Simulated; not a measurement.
# PO4H6, r2SCAN: a self-consistent calculation at fixed positions

Program: an electronic-structure code (development build), plane waves with its own PAW datasets. The system is an isolated atom, molecule or cluster in a periodic box.

## Input

Lengths are in Å, energies in eV and positions fractional. Keys for the starting density, mixing and convergence are left out.

```yaml
crystal:
  lattice:
    - [13.927102, 0.0, 0.0]
    - [0.0, 15.213946, 0.0]
    - [0.0, 0.0, 14.244901]
  atoms:
    - { symbol: P, position: [0.546209205, 0.508088834, 0.481794588] }
    - { symbol: O, position: [0.439401113, 0.492490312, 0.442651361] }
    - { symbol: H, position: [0.406880911, 0.485819325, 0.37468554] }
    - { symbol: H, position: [0.383235403, 0.471104342, 0.472041315] }
    - { symbol: O, position: [0.587466752, 0.417652951, 0.532744037] }
    - { symbol: H, position: [0.611069115, 0.350820128, 0.51136263] }
    - { symbol: H, position: [0.616764597, 0.420021594, 0.596332109] }
    - { symbol: O, position: [0.548157586, 0.598351016, 0.55905287] }
    - { symbol: H, position: [0.519358382, 0.649179872, 0.559656275] }
    - { symbol: H, position: [0.565219556, 0.595163584, 0.62531446] }
    - { symbol: O, position: [0.612318059, 0.539340495, 0.406370471] }
kpoints:
  mp_grid: { grid: [1, 1, 1], shift: [0.0, 0.0, 0.0] }
magnetization:
  spin_polarized: true
scf:
  occupations: { method: fermi_dirac }
hamiltonian:
  pseudopotentials: { kind: paw }
  xc: r2scan
basis:
  ecutwfc: 500
```

## Result

- Free energy: -3118.6007 eV per cell, -283.5092 eV per atom (its zero depends on the PAW datasets)
- Energy extrapolated to zero smearing: -3118.5873 eV per cell
- Valence electrons: 35
- k-points at the start of the run: 1
- Spin: collinear
- Total spin moment of the cell: about 1.0 μB

Electrons near each atom are the smooth valence density's integral over a sphere (radii in Å: P 1.39, O 0.95, H 0.66). The spheres may overlap, only waves up to 11 Å⁻¹ are summed, and the values aren't ionic charges. The spin moments are the program's own, from other spheres that don't overlap.

| Atom | Electrons | Spin moment, μB |
|---|---|---|
| P 1 | 8.26 | -0.01 |
| O 2 | 6.15 | 0.03 |
| H 3 | 0.81 | 0.04 |
| H 4 | 1.08 | 0.01 |
| O 5 | 6.04 | 0.01 |
| H 6 | 0.76 | 0.04 |
| H 7 | 0.95 | 0.00 |
| O 8 | 6.20 | -0.01 |
| H 9 | 1.33 | 0.00 |
| H 10 | 1.01 | 0.00 |
| O 11 | 5.85 | 0.01 |

Long-wave Fourier components of the smooth valence density, as its integral over the cell times exp(-iG·r), in electrons:

| h k l | d, Å | Re | Im |
|---|---|---|---|
| 0 1 0 | 15.214 | -31.1 | 1.58 |
| 0 0 1 | 14.245 | -31.3 | -2.11 |
| 1 0 0 | 13.927 | -29.8 | 8.50 |
| 0 1 1 | 10.398 | 27.6 | 1.72 |
| 0 1 -1 | 10.398 | 28.0 | -3.92 |
| 1 1 0 | 10.273 | 26.3 | -8.86 |
| 1 -1 0 | 10.273 | 26.8 | -5.23 |
| 1 0 1 | 9.958 | 26.0 | -6.27 |
| 1 0 -1 | 9.958 | 27.7 | -8.93 |
| 1 1 1 | 8.332 | -22.8 | 6.30 |
| 1 1 -1 | 8.332 | -24.8 | 8.99 |
| 1 -1 1 | 8.332 | -23.8 | 2.27 |
| 1 -1 -1 | 8.332 | -24.0 | 7.52 |
| 0 2 0 | 7.607 | 21.7 | -2.69 |

This state isn't known to be the ground state.
